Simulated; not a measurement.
# Tl6Se6As2, a composed functional: a self-consistent calculation at fixed positions

Program: an electronic-structure code (development build), plane waves with its own PAW datasets. The cell is a slab in vacuum. It was generated, and needn't be a real material.

## Input

Lengths are in Å, energies in eV and positions fractional. Keys for the starting density, mixing and convergence are left out.

```yaml
crystal:
  lattice:
    - [14.703787, 0.0, 0.0]
    - [0.739389, -5.933933, 0.0]
    - [0.0, 0.0, 20.55846123]
  atoms:
    - { symbol: Tl, position: [0.269124, 0.065849, 0.49043216] }
    - { symbol: Tl, position: [0.904751, 0.882238, 0.58526812] }
    - { symbol: Tl, position: [0.019181, 0.11756, 0.45127606] }
    - { symbol: Tl, position: [0.660537, 0.958426, 0.55021182] }
    - { symbol: Tl, position: [0.169028, 0.570949, 0.41345507] }
    - { symbol: Tl, position: [0.797129, 0.396512, 0.51311114] }
    - { symbol: Se, position: [0.958926, 0.622825, 0.42050609] }
    - { symbol: Se, position: [0.589611, 0.446076, 0.52491601] }
    - { symbol: Se, position: [0.34351, 0.509737, 0.48868966] }
    - { symbol: Se, position: [0.983054, 0.319301, 0.58654493] }
    - { symbol: Se, position: [0.494014, 0.96514, 0.44532393] }
    - { symbol: Se, position: [0.124416, 0.781984, 0.54639548] }
    - { symbol: As, position: [0.475484, 0.62155, 0.47766032] }
    - { symbol: As, position: [0.116842, 0.43846, 0.57260856] }
kpoints:
  mp_grid: { grid: [2, 3, 1], shift: [0.5, 0.5, 0.0] }
magnetization:
  spin_polarized: false
scf:
  occupations: { method: fermi_dirac }
  lower_state_search: "off"
hamiltonian:
  pseudopotentials: { kind: paw }
  xc:
    exchange: { pbe: { weight: 1.0, kappa: 0.954, mu: 0.2572 } }
    correlation: pbe
efield:
  axis: 3
  dipole_correction: true
basis:
  ecutwfc: 420
```

## Result

- Free energy: -111768.6252 eV per cell, -7983.4732 eV per atom (its zero depends on the PAW datasets)
- Energy extrapolated to zero smearing: -111768.5156 eV per cell
- Valence electrons: 204
- k-points at the start of the run: 3
- Spin: not polarised

Electrons near each atom are the smooth valence density's integral over a sphere (radii in Å: Tl 1.40, Se 1.40, As 1.40). The spheres may overlap, only waves up to 11 Å⁻¹ are summed, and the values aren't ionic charges.

| Atom | Electrons |
|---|---|
| Tl 1 | 11.18 |
| Tl 2 | 11.15 |
| Tl 3 | 11.20 |
| Tl 4 | 11.15 |
| Tl 5 | 11.21 |
| Tl 6 | 11.17 |
| Se 7 | 14.78 |
| Se 8 | 15.25 |
| Se 9 | 15.18 |
| Se 10 | 15.15 |
| Se 11 | 15.03 |
| Se 12 | 15.20 |
| As 13 | 14.71 |
| As 14 | 14.37 |

Long-wave Fourier components of the smooth valence density, as the integral over the cell of the density times exp(-iG·r), in electrons:

| h k l | d, Å | Re | Im |
|---|---|---|---|
| 0 0 1 | 20.558 | -189 | 5.87 |
| 1 0 0 | 14.591 | 25.3 | -18.0 |
| 1 0 1 | 11.899 | -26.5 | 28.3 |
| 1 0 -1 | 11.899 | -9.28 | 5.80 |
| 0 0 2 | 10.279 | 148 | -9.86 |
| 1 0 2 | 8.403 | 13.4 | -34.0 |
| 1 0 -2 | 8.403 | -16.1 | 5.18 |
| 2 0 0 | 7.295 | 41.6 | -15.4 |
| 2 0 1 | 6.875 | -28.6 | 10.8 |
| 2 0 -1 | 6.875 | -44.4 | 17.3 |
| 0 0 3 | 6.853 | -94.0 | 10.9 |
| 1 0 3 | 6.203 | 7.91 | 34.0 |
| 1 0 -3 | 6.203 | 42.4 | -12.4 |
| 2 0 2 | 5.949 | 6.65 | -2.83 |

This state isn't known to be the ground state.
